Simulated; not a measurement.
# Fe2F4SrRh, PBE +U: a self-consistent calculation at fixed positions

Program: an electronic-structure code (development build), plane waves with its own PAW datasets. The cell is a stack of two films. It was generated, and needn't be a real material.

## Input

Lengths are in Å, energies in eV and positions fractional. Keys for the starting density, mixing and convergence are left out.

```yaml
crystal:
  lattice:
    - [4.153944, -0.056894, -0.029535]
    - [-0.047426, 3.416051, 0.055605]
    - [-0.060387, 0.136386, 8.524731]
  atoms:
    - { symbol: Fe, position: [0.530691, 0.663088, 0.532274] }
    - { symbol: Fe, position: [0.018343, 0.163624, 0.236785] }
    - { symbol: F, position: [0.821059, 0.675727, 0.115335] }
    - { symbol: F, position: [0.326646, 0.161397, 0.052934] }
    - { symbol: F, position: [0.220851, 0.662423, 0.354592] }
    - { symbol: F, position: [0.73193, 0.174127, 0.413044] }
    - { symbol: Sr, position: [0.860083, 0.760451, 0.895137] }
    - { symbol: Rh, position: [0.366948, 0.252037, 0.699183] }
kpoints:
  mp_grid: { grid: [4, 5, 2], shift: [0.5, 0.5, 0.0] }
magnetization:
  spin_polarized: true
scf:
  occupations: { method: gaussian, width: 0.2632 }
hamiltonian:
  pseudopotentials: { kind: paw }
  xc: pbe
  hubbard:
    projectors: atomic
    sites:
      - { species: Fe, l: d, u: 2.09, j: 0.89 }
      - { species: Rh, l: d, u: 2.17, j: 0.72 }
basis:
  ecutwfc: 420
```

## Result

- Free energy: -22139.0362 eV per cell, -2767.3795 eV per atom (its zero depends on the PAW datasets)
- Energy extrapolated to zero smearing: -22139.0139 eV per cell
- Valence electrons: 87
- k-points at the start of the run: 20
- Spin: collinear
- Total spin moment of the cell: about 0.6 μB

Electrons near each atom are the smooth valence density's integral over a sphere (radii in Å: Fe 1.40, F 0.96, Sr 1.40, Rh 1.40). The spheres may overlap, only waves up to 11 Å⁻¹ are summed, and the values aren't ionic charges. The spin moments are the program's own, from other spheres that don't overlap.

| Atom | Electrons | Spin moment, μB |
|---|---|---|
| Fe 1 | 15.78 | 3.22 |
| Fe 2 | 15.37 | -3.28 |
| F 3 | 6.83 | -0.05 |
| F 4 | 6.68 | -0.05 |
| F 5 | 6.73 | 0.01 |
| F 6 | 6.74 | -0.02 |
| Sr 7 | 8.46 | 0.01 |
| Rh 8 | 16.45 | 0.64 |

Long-wave Fourier components of the smooth valence density, as its integral over the cell times exp(-iG·r), in electrons:

| h k l | d, Å | Re | Im |
|---|---|---|---|
| 0 0 1 | 8.521 | -10.1 | -7.04 |
| 0 0 2 | 4.260 | -3.18 | -7.84 |
| 1 0 0 | 4.152 | -4.64 | -3.86 |
| 1 0 -1 | 3.753 | 13.5 | 23.6 |
| 1 0 1 | 3.713 | 22.1 | -20.3 |
| 0 1 0 | 3.414 | 0.21 | -6.50 |
| 0 1 1 | 3.204 | 5.95 | -7.94 |
| 0 1 -1 | 3.135 | 8.50 | 3.03 |
| 1 0 -2 | 2.994 | -11.6 | 1.58 |
| 1 0 2 | 2.954 | -21.9 | 20.3 |
| 0 0 3 | 2.840 | 0.24 | -1.28 |
| 0 1 2 | 2.707 | -12.6 | 21.9 |
| 1 -1 0 | 2.673 | 20.3 | 2.59 |
| 0 1 -2 | 2.623 | -0.79 | 17.8 |

This state isn't known to be the ground state.
